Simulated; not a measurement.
# O8W2Cr2, a composed functional: a self-consistent calculation at fixed positions

Program: an electronic-structure code (development build), plane waves with its own PAW datasets. The cell is a known structure type with other elements put in, at an estimated volume. It was generated, and needn't be a real material.

## Input

Lengths are in Å, energies in eV and positions fractional. Keys for the starting density, mixing and convergence are left out.

```yaml
crystal:
  lattice:
    - [4.76921526, 0.0, 0.0]
    - [0.0, 5.80837629, 0.0]
    - [0.0, 0.0, 5.05691204]
  atoms:
    - { symbol: O, position: [0.254, 0.3757, 0.3939] }
    - { symbol: O, position: [0.746, 0.3757, 0.1061] }
    - { symbol: O, position: [0.746, 0.6243, 0.6061] }
    - { symbol: O, position: [0.254, 0.6243, 0.8939] }
    - { symbol: W, position: [0.0, 0.1773, 0.25] }
    - { symbol: W, position: [0.0, 0.8227, 0.75] }
    - { symbol: O, position: [0.2176, 0.108, 0.9321] }
    - { symbol: O, position: [0.7824, 0.108, 0.5679] }
    - { symbol: O, position: [0.7824, 0.892, 0.0679] }
    - { symbol: O, position: [0.2176, 0.892, 0.4321] }
    - { symbol: Cr, position: [0.5, 0.6712, 0.25] }
    - { symbol: Cr, position: [0.5, 0.3288, 0.75] }
kpoints:
  mp_grid: { grid: [4, 3, 4], shift: [0.5, 0.0, 0.0] }
magnetization:
  spin_polarized: false
scf:
  occupations: { method: fermi_dirac }
  lower_state_search: "off"
hamiltonian:
  pseudopotentials: { kind: paw }
  xc: { exchange: pbe, correlation: lda }
basis:
  ecutwfc: 420
```

## Result

- Free energy: -32352.1078 eV per cell, -2696.0090 eV per atom (its zero depends on the PAW datasets)
- Energy extrapolated to zero smearing: -32351.8441 eV per cell
- Valence electrons: 104
- k-points at the start of the run: 16
- Spin: not polarised

Electrons near each atom are the smooth valence density's integral over a sphere (radii in Å: O 0.95, W 1.40, Cr 1.40). The spheres may overlap, only waves up to 11 Å⁻¹ are summed, and the values aren't ionic charges.

| Atom | Electrons |
|---|---|
| O 1 | 5.78 |
| O 2 | 5.78 |
| O 3 | 5.78 |
| O 4 | 5.78 |
| W 5 | 13.30 |
| W 6 | 13.30 |
| O 7 | 5.78 |
| O 8 | 5.78 |
| O 9 | 5.78 |
| O 10 | 5.78 |
| Cr 11 | 13.20 |
| Cr 12 | 13.20 |

Long-wave Fourier components of the smooth valence density, as its integral over the cell times exp(-iG·r), in electrons:

| h k l | d, Å | Re | Im |
|---|---|---|---|
| 0 1 0 | 5.808 | -0.12 | 0.00 |
| 1 0 0 | 4.769 | 1.23 | 0.00 |
| 0 1 1 | 3.814 | -0.82 | 0.00 |
| 0 1 -1 | 3.814 | 0.82 | 0.00 |
| 1 1 0 | 3.686 | 20.9 | 0.00 |
| 1 -1 0 | 3.686 | 20.9 | 0.00 |
| 1 1 1 | 2.979 | -28.0 | 0.00 |
| 1 1 -1 | 2.979 | 27.7 | 0.00 |
| 1 -1 1 | 2.979 | 28.0 | 0.00 |
| 1 -1 -1 | 2.979 | -27.7 | 0.00 |
| 0 2 0 | 2.904 | -14.7 | 0.00 |
| 0 0 2 | 2.529 | -14.1 | 0.00 |
| 0 2 1 | 2.518 | -6.85 | 0.00 |
| 0 2 -1 | 2.518 | 6.85 | 0.00 |

This state isn't known to be the ground state.
